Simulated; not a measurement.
# Al2Th, a composed functional: a self-consistent calculation at fixed positions

Program: an electronic-structure code (development build), plane waves with its own PAW datasets. The cell matches entry 2310353 of the Crystallography Open Database, at 0.973 times its volume per atom.

## Input

Lengths are in Å, energies in eV and positions fractional. Keys for the starting density, mixing and convergence are left out.

```yaml
crystal:
  lattice:
    - [4.348286, 0.0, 0.0]
    - [-2.174143, 3.765727, 0.0]
    - [0.0, 0.0, 4.124331]
  atoms:
    - { symbol: Al, position: [0.3333, 0.6667, 0.5] }
    - { symbol: Al, position: [0.6666, 0.3333, 0.5] }
    - { symbol: Th, position: [0.0, 0.0, 0.0] }
kpoints:
  mp_grid: { grid: [3, 3, 3], shift: [0, 0, 0] }
magnetization:
  spin_polarized: false
scf:
  occupations: { method: fermi_dirac }
hamiltonian:
  pseudopotentials: { kind: paw }
  xc: { exchange: pbesol, correlation: pbesol, exx: { coeff: 0.075 } }
basis:
  ecutwfc: 420
```

## Result

The hybrid ran on the mesh above. Its free energy and density were then corrected to a 5×5×5 mesh, by adding the change that a PBEsol run showed between the two meshes.

- Free energy: -14123.3807 eV per cell, -4707.7936 eV per atom (its zero depends on the PAW datasets)
- Valence electrons: 18
- k-points at the start of the run: 8
- Spin: not polarised

Electrons near each atom are the smooth valence density's integral over a sphere (radii in Å: Al 1.40, Th 1.40). The spheres may overlap, only waves up to 11 Å⁻¹ are summed, and the values aren't ionic charges.

| Atom | Electrons |
|---|---|
| Al 1 | 2.32 |
| Al 2 | 2.32 |
| Th 3 | 8.49 |

Long-wave Fourier components of the smooth valence density, as its integral over the cell times exp(-iG·r), in electrons:

| h k l | d, Å | Re | Im |
|---|---|---|---|
| 0 0 1 | 4.124 | 3.71 | 0.00 |
| 0 1 0 | 3.766 | 4.45 | 0.00 |
| 1 0 0 | 3.766 | 4.45 | 0.00 |
| 1 -1 0 | 3.766 | 4.45 | 0.00 |
| 0 1 1 | 2.781 | 3.45 | 0.00 |
| 0 1 -1 | 2.781 | 3.45 | 0.00 |
| 1 0 1 | 2.781 | 3.45 | 0.00 |
| 1 0 -1 | 2.781 | 3.45 | 0.00 |
| 1 -1 1 | 2.781 | 3.45 | 0.00 |
| 1 -1 -1 | 2.781 | 3.45 | 0.00 |
| 1 1 0 | 2.174 | 1.34 | 0.00 |
| 1 -2 0 | 2.174 | 1.34 | 0.00 |
| 2 -1 0 | 2.174 | 1.34 | 0.00 |
| 0 0 2 | 2.062 | 1.02 | 0.00 |

This state isn't known to be the ground state.
